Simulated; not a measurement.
# Pb3Tb, r2SCAN: a self-consistent calculation at fixed positions

Program: an electronic-structure code (development build), plane waves with its own PAW datasets. The cell matches entry 1522522 of the Crystallography Open Database, at 0.999 times its volume per atom.

## Input

Lengths are in Å, energies in eV and positions fractional. Keys for the starting density, mixing and convergence are left out.

```yaml
crystal:
  lattice:
    - [4.811657, 0.0, 0.0]
    - [0.0, 4.811657, 0.0]
    - [0.0, 0.0, 4.811657]
  atoms:
    - { symbol: Pb, position: [0.0, 0.5, 0.5] }
    - { symbol: Pb, position: [0.5, 0.0, 0.5] }
    - { symbol: Pb, position: [0.5, 0.5, 0.0] }
    - { symbol: Tb, position: [0.0, 0.0, 0.0] }
kpoints:
  mp_grid: { grid: [4, 4, 4], shift: [0.5, 0.5, 0.5] }
magnetization:
  spin_polarized: false
scf:
  occupations: { method: fermi_dirac }
  lower_state_search: standard
hamiltonian:
  pseudopotentials: { kind: paw }
  xc: r2scan
basis:
  ecutwfc: 500
```

## Result

- Free energy: -45715.7543 eV per cell, -11428.9386 eV per atom (its zero depends on the PAW datasets)
- Energy extrapolated to zero smearing: -45715.6634 eV per cell
- Valence electrons: 61
- k-points at the start of the run: 32 (the crystal's symmetry wasn't imposed)
- Spin: not polarised

Electrons near each atom are the smooth valence density's integral over a sphere (radii in Å: Pb 1.40, Tb 1.40). The spheres may overlap, only waves up to 11 Å⁻¹ are summed, and the values aren't ionic charges.

| Atom | Electrons |
|---|---|
| Pb 1 | 12.08 |
| Pb 2 | 12.08 |
| Pb 3 | 12.08 |
| Tb 4 | 16.79 |

Long-wave Fourier components of the smooth valence density, as its integral over the cell times exp(-iG·r), in electrons:

| h k l | d, Å | Re | Im |
|---|---|---|---|
| 0 0 1 | 4.812 | 4.46 | 0.00 |
| 0 1 0 | 4.812 | 4.46 | 0.00 |
| 1 0 0 | 4.812 | 4.46 | 0.00 |
| 0 1 1 | 3.402 | 4.13 | 0.00 |
| 0 1 -1 | 3.402 | 4.13 | 0.00 |
| 1 0 1 | 3.402 | 4.13 | 0.00 |
| 1 0 -1 | 3.402 | 4.13 | 0.00 |
| 1 1 0 | 3.402 | 4.13 | 0.00 |
| 1 -1 0 | 3.402 | 4.13 | 0.00 |
| 1 1 1 | 2.778 | 31.5 | 0.00 |
| 1 1 -1 | 2.778 | 31.5 | 0.00 |
| 1 -1 1 | 2.778 | 31.5 | 0.00 |
| 1 -1 -1 | 2.778 | 31.5 | 0.00 |
| 0 0 2 | 2.406 | 26.7 | 0.00 |

This state isn't known to be the ground state.
